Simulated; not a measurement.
# Ge2Zn2Na4, PBE: a self-consistent calculation at fixed positions

Program: an electronic-structure code (development build), plane waves with its own PAW datasets. The cell is strained, with displaced atoms. It was generated, and needn't be a real material.

## Input

Lengths are in Å, energies in eV and positions fractional. Keys for the starting density, mixing and convergence are left out.

```yaml
crystal:
  lattice:
    - [4.669762, 3.866562, 0.02703]
    - [4.583116, -3.759218, 0.02775]
    - [-0.032778, 0.000533, -5.681359]
  atoms:
    - { symbol: Ge, position: [0.787418, 0.222952, 0.730608] }
    - { symbol: Ge, position: [0.240149, 0.78623, 0.220217] }
    - { symbol: Zn, position: [0.487821, 0.508885, 0.997431] }
    - { symbol: Zn, position: [0.504092, 0.455707, 0.547802] }
    - { symbol: Na, position: [0.316148, 0.040218, 0.730069] }
    - { symbol: Na, position: [0.698174, 0.95454, 0.246096] }
    - { symbol: Na, position: [0.044499, 0.327621, 0.262683] }
    - { symbol: Na, position: [0.989886, 0.643792, 0.725212] }
kpoints:
  mp_grid: { grid: [3, 3, 3], shift: [0.5, 0.0, 0.5] }
magnetization:
  spin_polarized: false
scf:
  occupations: { method: fermi_dirac }
  lower_state_search: "off"
hamiltonian:
  pseudopotentials: { kind: paw }
  xc: pbe
basis:
  ecutwfc: 420
```

## Result

- Free energy: -21174.1584 eV per cell, -2646.7698 eV per atom (its zero depends on the PAW datasets)
- Energy extrapolated to zero smearing: -21174.1503 eV per cell
- Valence electrons: 88
- k-points at the start of the run: 14
- Spin: not polarised

Electrons near each atom are the smooth valence density's integral over a sphere (radii in Å: Ge 1.40, Zn 1.40, Na 1.40). The spheres may overlap, only waves up to 11 Å⁻¹ are summed, and the values aren't ionic charges.

| Atom | Electrons |
|---|---|
| Ge 1 | 12.91 |
| Ge 2 | 12.80 |
| Zn 3 | 11.20 |
| Zn 4 | 11.26 |
| Na 5 | 8.24 |
| Na 6 | 8.22 |
| Na 7 | 8.24 |
| Na 8 | 8.23 |

Long-wave Fourier components of the smooth valence density, as its integral over the cell times exp(-iG·r), in electrons:

| h k l | d, Å | Re | Im |
|---|---|---|---|
| 1 0 0 | 5.951 | -7.83 | -2.31 |
| 0 1 0 | 5.818 | -9.31 | -3.00 |
| 0 0 1 | 5.681 | -1.40 | 3.30 |
| 1 1 0 | 4.625 | 23.8 | 0.50 |
| 1 0 -1 | 4.124 | 8.99 | -1.83 |
| 1 0 1 | 4.095 | -12.9 | -4.82 |
| 0 1 -1 | 4.080 | -14.6 | 11.0 |
| 0 1 1 | 4.049 | 14.1 | 1.82 |
| 1 -1 0 | 3.812 | -9.46 | 0.84 |
| 1 1 -1 | 3.608 | 3.62 | -4.80 |
| 1 1 1 | 3.567 | 2.22 | 1.16 |
| 1 -1 1 | 3.166 | 20.6 | 3.64 |
| 1 -1 -1 | 3.165 | -18.8 | 4.40 |
| 2 0 0 | 2.975 | 1.05 | 2.21 |

This state isn't known to be the ground state.
